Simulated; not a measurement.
# SrSi6, PBE: a self-consistent calculation at fixed positions

Program: an electronic-structure code (development build), plane waves with its own PAW datasets. The cell is a known structure type with other elements put in, then strained and with its atoms displaced. It was generated, and needn't be a real material.

## Input

Lengths are in Å, energies in eV and positions fractional. Keys for the starting density, mixing and convergence are left out.

```yaml
crystal:
  lattice:
    - [5.037997, -0.013575, -0.092596]
    - [-0.013575, 4.867137, -0.014427]
    - [-0.092596, -0.014427, 4.953262]
  atoms:
    - { symbol: Sr, position: [0.992056, 0.997462, 0.0332] }
    - { symbol: Si, position: [0.445891, 0.515202, 0.184687] }
    - { symbol: Si, position: [0.461787, 0.570699, 0.76951] }
    - { symbol: Si, position: [0.226579, 0.495074, 0.534596] }
    - { symbol: Si, position: [0.852591, 0.504241, 0.484504] }
    - { symbol: Si, position: [0.518523, 0.234851, 0.512612] }
    - { symbol: Si, position: [0.551153, 0.831977, 0.464425] }
kpoints:
  mp_grid: { grid: [4, 4, 4], shift: [0.5, 0.0, 0.5] }
magnetization:
  spin_polarized: false
scf:
  occupations: { method: fermi_dirac, width: 0.01 }
  lower_state_search: "off"
hamiltonian:
  pseudopotentials: { kind: paw }
  xc: pbe
basis:
  ecutwfc: 420
```

## Result

- Free energy: -7342.8123 eV per cell, -1048.9732 eV per atom (its zero depends on the PAW datasets)
- Energy extrapolated to zero smearing: -7342.8114 eV per cell
- Valence electrons: 34
- k-points at the start of the run: 32
- Spin: not polarised

Electrons near each atom are the smooth valence density's integral over a sphere (radii in Å: Sr 1.40, Si 1.40). The spheres may overlap, only waves up to 11 Å⁻¹ are summed, and the values aren't ionic charges.

| Atom | Electrons |
|---|---|
| Sr 1 | 8.00 |
| Si 2 | 4.45 |
| Si 3 | 5.12 |
| Si 4 | 5.49 |
| Si 5 | 4.35 |
| Si 6 | 4.94 |
| Si 7 | 4.65 |

Long-wave Fourier components of the smooth valence density, as its integral over the cell times exp(-iG·r), in electrons:

| h k l | d, Å | Re | Im |
|---|---|---|---|
| 1 0 0 | 5.035 | -0.95 | -0.59 |
| 0 0 1 | 4.951 | -1.93 | -1.30 |
| 0 1 0 | 4.867 | -1.45 | 1.12 |
| 1 0 -1 | 3.598 | 5.97 | 0.79 |
| 1 -1 0 | 3.509 | 6.36 | 2.32 |
| 1 1 0 | 3.490 | 6.08 | 1.39 |
| 0 1 -1 | 3.481 | 6.85 | 2.01 |
| 1 0 1 | 3.466 | 6.93 | -1.50 |
| 0 1 1 | 3.460 | 6.65 | -1.04 |
| 1 1 -1 | 2.893 | 6.28 | 0.33 |
| 1 -1 -1 | 2.893 | 5.99 | 1.05 |
| 1 -1 1 | 2.834 | 5.22 | -0.73 |
| 1 1 1 | 2.813 | 5.83 | -0.77 |
| 2 0 0 | 2.518 | 5.15 | 0.99 |

This state isn't known to be the ground state.
